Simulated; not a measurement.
# SrGaHSi, r2SCAN: a self-consistent calculation at fixed positions

Program: an electronic-structure code (development build), plane waves with its own PAW datasets. The cell matches entry 4124020 of the Crystallography Open Database, at 0.975 times its volume per atom.

## Input

Lengths are in Å, energies in eV and positions fractional. Keys for the starting density, mixing and convergence are left out.

```yaml
crystal:
  lattice:
    - [2.076068, 3.595854, 0.0]
    - [-2.076068, 3.595854, 0.0]
    - [0.0, 0.0, 4.959542]
  atoms:
    - { symbol: Sr, position: [0.0, 0.0, 0.0] }
    - { symbol: Ga, position: [0.6667, 0.6666, 0.5494] }
    - { symbol: H, position: [0.6667, 0.6666, 0.9031] }
    - { symbol: Si, position: [0.3333, 0.3334, 0.4444] }
kpoints:
  mp_grid: { grid: [5, 5, 4], shift: [0.0, 0.0, 0.0] }
magnetization:
  spin_polarized: false
scf:
  occupations: { method: fermi_dirac }
  lower_state_search: "off"
hamiltonian:
  pseudopotentials: { kind: paw }
  xc: r2scan
basis:
  ecutwfc: 500
```

## Result

- Free energy: -8002.4117 eV per cell, -2000.6029 eV per atom (its zero depends on the PAW datasets)
- Energy extrapolated to zero smearing: -8002.4112 eV per cell
- Valence electrons: 28
- k-points at the start of the run: 33
- Spin: not polarised

Electrons near each atom are the smooth valence density's integral over a sphere (radii in Å: Sr 1.40, Ga 1.40, H 0.66, Si 1.40). The spheres may overlap, only waves up to 11 Å⁻¹ are summed, and the values aren't ionic charges.

| Atom | Electrons |
|---|---|
| Sr 1 | 8.05 |
| Ga 2 | 12.31 |
| H 3 | 0.70 |
| Si 4 | 3.42 |

Long-wave Fourier components of the smooth valence density, as its integral over the cell times exp(-iG·r), in electrons:

| h k l | d, Å | Re | Im |
|---|---|---|---|
| 0 0 1 | 4.960 | -5.18 | 3.01 |
| 0 1 0 | 3.596 | -0.72 | 7.80 |
| 1 0 0 | 3.596 | -0.71 | 7.80 |
| 1 1 0 | 3.596 | -0.71 | -7.80 |
| 0 1 1 | 2.911 | 5.83 | -7.44 |
| 0 1 -1 | 2.911 | 11.9 | -4.68 |
| 1 0 1 | 2.911 | 5.83 | -7.44 |
| 1 0 -1 | 2.911 | 11.9 | -4.68 |
| 1 1 1 | 2.911 | 11.9 | 4.68 |
| 1 1 -1 | 2.911 | 5.83 | 7.44 |
| 0 0 2 | 2.480 | 10.7 | -3.85 |
| 1 2 0 | 2.076 | 10.2 | 0.00 |
| 1 -1 0 | 2.076 | 10.2 | 0.00 |
| 2 1 0 | 2.076 | 10.2 | 0.00 |

This state isn't known to be the ground state.
